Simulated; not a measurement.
# GeBrH4, HSE06: a self-consistent calculation at fixed positions

Program: an electronic-structure code (development build), plane waves with its own PAW datasets. The cell is a known structure type with other elements put in, then strained and with its atoms displaced. It was generated, and needn't be a real material.

## Input

Lengths are in Å, energies in eV and positions fractional. Keys for the starting density, mixing and convergence are left out.

```yaml
crystal:
  lattice:
    - [4.316677, 0.141479, -0.024048]
    - [0.141479, 4.236176, 0.067533]
    - [-0.024048, 0.067533, 4.175255]
  atoms:
    - { symbol: Ge, position: [0.998823, 0.993263, 0.012081] }
    - { symbol: Br, position: [0.495628, 0.487222, 0.505155] }
    - { symbol: H, position: [0.147701, 0.155151, 0.135638] }
    - { symbol: H, position: [0.158756, 0.850896, 0.862233] }
    - { symbol: H, position: [0.853016, 0.852672, 0.139396] }
    - { symbol: H, position: [0.849733, 0.156271, 0.846608] }
kpoints:
  mp_grid: { grid: [3, 3, 3], shift: [0, 0, 0] }
magnetization:
  spin_polarized: false
scf:
  occupations: { method: fermi_dirac, width: 0.0198 }
hamiltonian:
  pseudopotentials: { kind: paw }
  xc: hse06
basis:
  ecutwfc: 420
```

## Result

The hybrid ran on the mesh above. Its free energy and density were then corrected to a 4×4×4 mesh, by adding the change that a PBE run showed between the two meshes.

- Free energy: -7128.2304 eV per cell, -1188.0384 eV per atom (its zero depends on the PAW datasets)
- Valence electrons: 25
- k-points at the start of the run: 14
- Spin: not polarised

Electrons near each atom are the smooth valence density's integral over a sphere (radii in Å: Ge 1.40, Br 1.40, H 0.66). The spheres may overlap, only waves up to 11 Å⁻¹ are summed, and the values aren't ionic charges.

| Atom | Electrons |
|---|---|
| Ge 1 | 15.44 |
| Br 2 | 5.84 |
| H 3 | 1.14 |
| H 4 | 1.16 |
| H 5 | 1.33 |
| H 6 | 1.08 |

Long-wave Fourier components of the smooth valence density, as its integral over the cell times exp(-iG·r), in electrons:

| h k l | d, Å | Re | Im |
|---|---|---|---|
| 1 0 0 | 4.309 | 8.88 | -0.08 |
| 0 1 0 | 4.228 | 8.85 | 0.09 |
| 0 0 1 | 4.173 | 9.01 | -0.66 |
| 1 1 0 | 3.123 | 13.9 | 0.75 |
| 0 1 1 | 3.020 | 13.7 | -0.16 |
| 1 0 -1 | 3.018 | 13.5 | 0.92 |
| 1 0 1 | 2.979 | 13.6 | -0.79 |
| 0 1 -1 | 2.923 | 13.2 | 1.45 |
| 1 -1 0 | 2.922 | 13.3 | -0.47 |
| 1 1 1 | 2.518 | 7.55 | 0.97 |
| 1 1 -1 | 2.483 | 7.39 | -0.55 |
| 1 -1 -1 | 2.430 | 7.37 | 1.71 |
| 1 -1 1 | 2.359 | 7.20 | -2.15 |
| 2 0 0 | 2.155 | 8.21 | 0.19 |

This state isn't known to be the ground state.
